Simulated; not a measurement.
# GeCAg2Se4, PBE: a self-consistent calculation at fixed positions

Program: an electronic-structure code (development build), plane waves with its own PAW datasets. The cell is a known structure type with other elements put in, at an estimated volume. It was generated, and needn't be a real material.

## Input

Lengths are in Å, energies in eV and positions fractional. Keys for the starting density, mixing and convergence are left out.

```yaml
crystal:
  lattice:
    - [-3.37362, 3.471607, 3.944813]
    - [3.37362, -3.471607, 3.944813]
    - [3.37362, 3.471607, -3.944813]
  atoms:
    - { symbol: Ge, position: [0.5, 0.5, 0.0] }
    - { symbol: C, position: [0.0, 0.0, 0.0] }
    - { symbol: Ag, position: [0.7092, 0.2092, 0.5] }
    - { symbol: Ag, position: [0.2908, 0.7908, 0.5] }
    - { symbol: Se, position: [0.85125, 0.85325, 0.384] }
    - { symbol: Se, position: [0.46925, 0.46725, 0.616] }
    - { symbol: Se, position: [0.14875, 0.53275, 0.002] }
    - { symbol: Se, position: [0.53075, 0.14675, 0.998] }
kpoints:
  mp_grid: { grid: [4, 4, 4], shift: [0.5, 0.5, 0.5] }
magnetization:
  spin_polarized: false
scf:
  occupations: { method: fermi_dirac }
  lower_state_search: "off"
hamiltonian:
  pseudopotentials: { kind: paw }
  xc: pbe
basis:
  ecutwfc: 420
```

## Result

- Free energy: -41596.3367 eV per cell, -5199.5421 eV per atom (its zero depends on the PAW datasets)
- Energy extrapolated to zero smearing: -41596.2496 eV per cell
- Valence electrons: 120
- k-points at the start of the run: 17
- Spin: not polarised

Electrons near each atom are the smooth valence density's integral over a sphere (radii in Å: Ge 1.40, C 1.06, Ag 1.40, Se 1.40). The spheres may overlap, only waves up to 11 Å⁻¹ are summed, and the values aren't ionic charges.

| Atom | Electrons |
|---|---|
| Ge 1 | 13.57 |
| C 2 | 2.83 |
| Ag 3 | 18.10 |
| Ag 4 | 18.10 |
| Se 5 | 15.09 |
| Se 6 | 15.09 |
| Se 7 | 15.09 |
| Se 8 | 15.09 |

Long-wave Fourier components of the smooth valence density, as its integral over the cell times exp(-iG·r), in electrons:

| h k l | d, Å | Re | Im |
|---|---|---|---|
| 0 1 -1 | 5.212 | -27.7 | 0.00 |
| 1 0 0 | 5.212 | -27.7 | 0.00 |
| 0 1 0 | 5.128 | -10.8 | 0.00 |
| 1 0 -1 | 5.128 | -10.8 | 0.00 |
| 0 0 1 | 4.839 | -10.2 | 0.00 |
| 1 -1 0 | 4.839 | -10.2 | 0.00 |
| 1 1 -1 | 3.945 | -33.5 | 0.00 |
| 1 -1 1 | 3.472 | 5.65 | 0.00 |
| 1 -1 -1 | 3.374 | 4.66 | 0.00 |
| 0 2 -1 | 3.058 | 31.7 | -34.7 |
| 1 1 -2 | 3.058 | 31.7 | 34.7 |
| 2 0 -1 | 3.058 | 31.7 | -34.7 |
| 1 1 0 | 3.058 | 31.7 | 34.7 |
| 1 -2 1 | 2.875 | 4.58 | -22.7 |

This state isn't known to be the ground state.
